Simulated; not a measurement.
# Be2Li2P2, a composed functional: a self-consistent calculation at fixed positions

Program: an electronic-structure code (development build), plane waves with its own PAW datasets. The cell is a crystal's, with a point defect. It was generated, and needn't be a real material.

## Input

Lengths are in Å, energies in eV and positions fractional. Keys for the starting density, mixing and convergence are left out.

```yaml
crystal:
  lattice:
    - [3.575051, -0.052733, -0.017221]
    - [-0.052733, 3.657264, -0.05209]
    - [-0.028718, -0.086869, 6.128686]
  atoms:
    - { symbol: Be, position: [0.944836, 0.966271, 0.951445] }
    - { symbol: Li, position: [0.522177, 0.49524, 0.045049] }
    - { symbol: Be, position: [0.499042, 0.010156, 0.676942] }
    - { symbol: Li, position: [0.995919, 0.498137, 0.358067] }
    - { symbol: P, position: [0.511004, 0.994837, 0.222212] }
    - { symbol: P, position: [0.03574, 0.512612, 0.781913] }
kpoints:
  mp_grid: { grid: [5, 5, 3], shift: [0.5, 0.0, 0.0] }
magnetization:
  spin_polarized: false
scf:
  occupations: { method: fermi_dirac }
  lower_state_search: "off"
hamiltonian:
  pseudopotentials: { kind: paw }
  xc: { exchange: r2scan, correlation: pbe }
basis:
  ecutwfc: 500
```

## Result

- Free energy: -2116.3292 eV per cell, -352.7215 eV per atom (its zero depends on the PAW datasets)
- Energy extrapolated to zero smearing: -2116.2972 eV per cell
- Valence electrons: 20
- k-points at the start of the run: 38
- Spin: not polarised

Electrons near each atom are the smooth valence density's integral over a sphere (radii in Å: Be 1.31, Li 1.40, P 1.39). The spheres may overlap, only waves up to 11 Å⁻¹ are summed, and the values aren't ionic charges.

| Atom | Electrons |
|---|---|
| Be 1 | 2.25 |
| Li 2 | 3.79 |
| Be 3 | 1.33 |
| Li 4 | 2.73 |
| P 5 | 4.62 |
| P 6 | 4.75 |

Long-wave Fourier components of the smooth valence density, as the integral over the cell of the density times exp(-iG·r), in electrons:

| h k l | d, Å | Re | Im |
|---|---|---|---|
| 0 0 1 | 6.127 | 3.17 | -1.14 |
| 0 1 0 | 3.655 | -2.68 | 0.37 |
| 1 0 0 | 3.574 | -0.10 | 0.28 |
| 0 1 -1 | 3.179 | -0.16 | 1.56 |
| 1 0 -1 | 3.101 | -2.87 | -2.33 |
| 0 1 1 | 3.100 | -0.49 | -1.08 |
| 1 0 1 | 3.074 | -1.67 | 3.00 |
| 0 0 2 | 3.063 | -2.17 | 0.84 |
| 1 -1 0 | 2.594 | -2.27 | 0.01 |
| 1 1 0 | 2.519 | -2.01 | 0.38 |
| 1 -1 1 | 2.400 | 2.41 | 0.54 |
| 0 1 -2 | 2.382 | -0.88 | 1.27 |
| 1 -1 -1 | 2.377 | 2.63 | -0.92 |
| 1 1 -1 | 2.352 | 2.84 | -0.67 |

This state isn't known to be the ground state.
